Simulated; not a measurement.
# YRu2Ge2, r2SCAN: a self-consistent calculation at fixed positions

Program: an electronic-structure code (development build), plane waves with its own PAW datasets. The cell is a known structure type with other elements put in, at an estimated volume. It was generated, and needn't be a real material.

## Input

Lengths are in Å, energies in eV and positions fractional. Keys for the starting density, mixing and convergence are left out.

```yaml
crystal:
  lattice:
    - [0.0, 4.230093, 0.0]
    - [4.230093, 0.0, 0.0]
    - [2.115047, 2.115047, -4.853914]
  atoms:
    - { symbol: "Y", position: [0.0, 0.0, 0.0] }
    - { symbol: Ru, position: [0.75, 0.25, 0.5] }
    - { symbol: Ru, position: [0.25, 0.75, 0.5] }
    - { symbol: Ge, position: [0.375, 0.375, 0.25] }
    - { symbol: Ge, position: [0.625, 0.625, 0.75] }
kpoints:
  mp_grid: { grid: [5, 5, 4], shift: [0.0, 0.0, 0.5] }
magnetization:
  spin_polarized: false
scf:
  occupations: { method: gaussian, width: 0.0254 }
  lower_state_search: "off"
hamiltonian:
  pseudopotentials: { kind: paw }
  xc: r2scan
basis:
  ecutwfc: 500
```

## Result

- Free energy: -24250.4324 eV per cell, -4850.0865 eV per atom (its zero depends on the PAW datasets)
- Energy extrapolated to zero smearing: -24250.4321 eV per cell
- Valence electrons: 71
- k-points at the start of the run: 30
- Spin: not polarised

Electrons near each atom are the smooth valence density's integral over a sphere (radii in Å: Y 1.40, Ru 1.40, Ge 1.40). The spheres may overlap, only waves up to 11 Å⁻¹ are summed, and the values aren't ionic charges.

| Atom | Electrons |
|---|---|
| Y 1 | 8.81 |
| Ru 2 | 15.44 |
| Ru 3 | 15.44 |
| Ge 4 | 13.59 |
| Ge 5 | 13.59 |

Long-wave Fourier components of the smooth valence density, as its integral over the cell times exp(-iG·r), in electrons:

| h k l | d, Å | Re | Im |
|---|---|---|---|
| 0 0 1 | 4.854 | -18.4 | 0.00 |
| 0 1 0 | 3.878 | -8.85 | 0.00 |
| 0 1 1 | 3.878 | -8.84 | 0.00 |
| 1 0 0 | 3.878 | -8.85 | 0.00 |
| 1 0 1 | 3.878 | -8.84 | 0.00 |
| 1 1 1 | 2.991 | 5.20 | 0.00 |
| 1 -1 0 | 2.991 | 5.19 | 0.00 |
| 0 1 -1 | 2.570 | 16.7 | 0.00 |
| 1 0 -1 | 2.570 | 16.7 | 0.00 |
| 0 1 2 | 2.570 | 16.7 | 0.00 |
| 1 0 2 | 2.570 | 16.7 | 0.00 |
| 1 -1 1 | 2.546 | 20.5 | 0.00 |
| 1 -1 -1 | 2.546 | 20.5 | 0.00 |
| 1 1 0 | 2.546 | 20.5 | 0.00 |

This state isn't known to be the ground state.
